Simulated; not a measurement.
# Be2Li2P2Ni2S2Tl, a composed functional: a self-consistent calculation at fixed positions

Program: an electronic-structure code (development build), plane waves with its own PAW datasets. The cell is a stack of two films. It was generated, and needn't be a real material.

## Input

Lengths are in Å, energies in eV and positions fractional. Keys for the starting density, mixing and convergence are left out.

```yaml
crystal:
  lattice:
    - [3.682671, 0.009326, 0.033821]
    - [0.95219, 6.590979, -0.049855]
    - [0.070335, -0.069962, 7.54916]
  atoms:
    - { symbol: Be, position: [0.42698, 0.112011, 0.324648] }
    - { symbol: Be, position: [0.930574, 0.117515, 0.104332] }
    - { symbol: Li, position: [0.421672, 0.772631, 0.113789] }
    - { symbol: Li, position: [0.913287, 0.448753, 0.322621] }
    - { symbol: P, position: [0.403623, 0.337977, 0.114851] }
    - { symbol: P, position: [0.945586, 0.904957, 0.322188] }
    - { symbol: Ni, position: [0.243831, 0.380956, 0.790946] }
    - { symbol: Ni, position: [0.749825, 0.29306, 0.543949] }
    - { symbol: S, position: [0.383474, 0.091874, 0.598655] }
    - { symbol: S, position: [0.629859, 0.582154, 0.734629] }
    - { symbol: Tl, position: [0.957838, 0.908686, 0.920847] }
kpoints:
  mp_grid: { grid: [5, 3, 3], shift: [0.5, 0.5, 0.0] }
magnetization:
  spin_polarized: false
scf:
  occupations: { method: fermi_dirac, width: 0.0869 }
  lower_state_search: "off"
hamiltonian:
  pseudopotentials: { kind: paw }
  xc: { exchange: r2scan, correlation: pbe }
basis:
  ecutwfc: 500
```

## Result

- Free energy: -27072.2156 eV per cell, -2461.1105 eV per atom (its zero depends on the PAW datasets)
- Energy extrapolated to zero smearing: -27072.1216 eV per cell
- Valence electrons: 81
- k-points at the start of the run: 23
- Spin: not polarised

Electrons near each atom are the smooth valence density's integral over a sphere (radii in Å: Be 1.31, Li 1.40, P 1.39, Ni 1.38, S 1.32, Tl 1.40). The spheres may overlap, only waves up to 11 Å⁻¹ are summed, and the values aren't ionic charges.

| Atom | Electrons |
|---|---|
| Be 1 | 2.30 |
| Be 2 | 2.65 |
| Li 3 | 2.96 |
| Li 4 | 2.94 |
| P 5 | 4.58 |
| P 6 | 4.57 |
| Ni 7 | 17.62 |
| Ni 8 | 17.79 |
| S 9 | 5.53 |
| S 10 | 5.37 |
| Tl 11 | 11.43 |

Long-wave Fourier components of the smooth valence density, as its integral over the cell times exp(-iG·r), in electrons:

| h k l | d, Å | Re | Im |
|---|---|---|---|
| 0 0 1 | 7.547 | -4.07 | 21.7 |
| 0 1 0 | 6.588 | -6.22 | -23.4 |
| 0 1 -1 | 5.008 | -6.12 | 28.6 |
| 0 1 1 | 4.919 | 15.5 | 5.79 |
| 0 0 2 | 3.774 | -0.67 | 1.23 |
| 1 0 0 | 3.643 | 3.79 | 1.85 |
| 1 1 0 | 3.405 | 7.29 | 9.42 |
| 1 0 1 | 3.308 | 13.1 | -16.4 |
| 0 1 -2 | 3.300 | 20.0 | -4.23 |
| 0 2 0 | 3.294 | -5.57 | 27.3 |
| 1 0 -1 | 3.254 | -2.69 | -15.7 |
| 0 1 2 | 3.249 | 4.75 | -2.22 |
| 1 1 1 | 3.116 | -15.4 | 6.50 |
| 1 1 -1 | 3.092 | -0.10 | 15.8 |

This state isn't known to be the ground state.
